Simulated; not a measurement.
# Os4Lu2Si4, r2SCAN: a self-consistent calculation at fixed positions

Program: an electronic-structure code (development build), plane waves with its own PAW datasets. The cell is strained, with displaced atoms. It was generated, and needn't be a real material.

## Input

Lengths are in Å, energies in eV and positions fractional. Keys for the starting density, mixing and convergence are left out.

```yaml
crystal:
  lattice:
    - [-2.105711, 6.298052, 4.857351]
    - [4.192356, -0.008823, 0.003185]
    - [2.088066, 2.101469, -4.86768]
  atoms:
    - { symbol: Os, position: [0.401447, 0.237574, 0.85369] }
    - { symbol: Os, position: [0.860465, 0.221235, 0.361943] }
    - { symbol: Os, position: [0.125155, 0.759455, 0.634542] }
    - { symbol: Os, position: [0.607608, 0.786112, 0.095902] }
    - { symbol: Lu, position: [0.020948, 0.023734, 0.995584] }
    - { symbol: Lu, position: [0.516456, 0.005066, 0.501605] }
    - { symbol: Si, position: [0.211935, 0.395447, 0.428223] }
    - { symbol: Si, position: [0.691102, 0.360827, 0.968796] }
    - { symbol: Si, position: [0.305361, 0.645856, 0.072939] }
    - { symbol: Si, position: [0.826522, 0.58086, 0.555063] }
kpoints:
  mp_grid: { grid: [3, 5, 4], shift: [0.0, 0.0, 0.0] }
magnetization:
  spin_polarized: false
scf:
  occupations: { method: fermi_dirac }
  lower_state_search: "off"
hamiltonian:
  pseudopotentials: { kind: paw }
  xc: r2scan
basis:
  ecutwfc: 500
```

## Result

- Free energy: -77638.8403 eV per cell, -7763.8840 eV per atom (its zero depends on the PAW datasets)
- Energy extrapolated to zero smearing: -77638.7530 eV per cell
- Valence electrons: 130
- k-points at the start of the run: 31
- Spin: not polarised

Electrons near each atom are the smooth valence density's integral over a sphere (radii in Å: Os 1.40, Lu 1.40, Si 1.40). The spheres may overlap, only waves up to 11 Å⁻¹ are summed, and the values aren't ionic charges.

| Atom | Electrons |
|---|---|
| Os 1 | 15.22 |
| Os 2 | 15.19 |
| Os 3 | 15.04 |
| Os 4 | 15.24 |
| Lu 5 | 22.76 |
| Lu 6 | 22.81 |
| Si 7 | 3.88 |
| Si 8 | 4.59 |
| Si 9 | 4.10 |
| Si 10 | 4.00 |

Long-wave Fourier components of the smooth valence density, as its integral over the cell times exp(-iG·r), in electrons:

| h k l | d, Å | Re | Im |
|---|---|---|---|
| 1 0 0 | 7.705 | -3.72 | 0.60 |
| 0 0 1 | 5.141 | 1.65 | 2.75 |
| 1 0 -1 | 4.867 | -8.77 | -1.53 |
| 1 0 1 | 3.860 | 32.8 | -4.11 |
| 2 0 0 | 3.853 | 36.3 | -9.03 |
| 0 1 0 | 3.853 | 39.3 | -3.82 |
| 1 -1 -1 | 3.848 | 24.7 | -0.58 |
| 1 -1 0 | 3.691 | -5.02 | 2.20 |
| 0 1 1 | 3.677 | -0.23 | -0.93 |
| 2 0 -1 | 3.529 | 2.73 | -8.27 |
| 2 -1 -1 | 3.248 | 5.29 | 3.08 |
| 1 1 0 | 3.244 | 1.78 | 0.74 |
| 2 -1 0 | 2.973 | 3.26 | -6.46 |
| 1 1 1 | 2.961 | 1.99 | -10.2 |

This state isn't known to be the ground state.
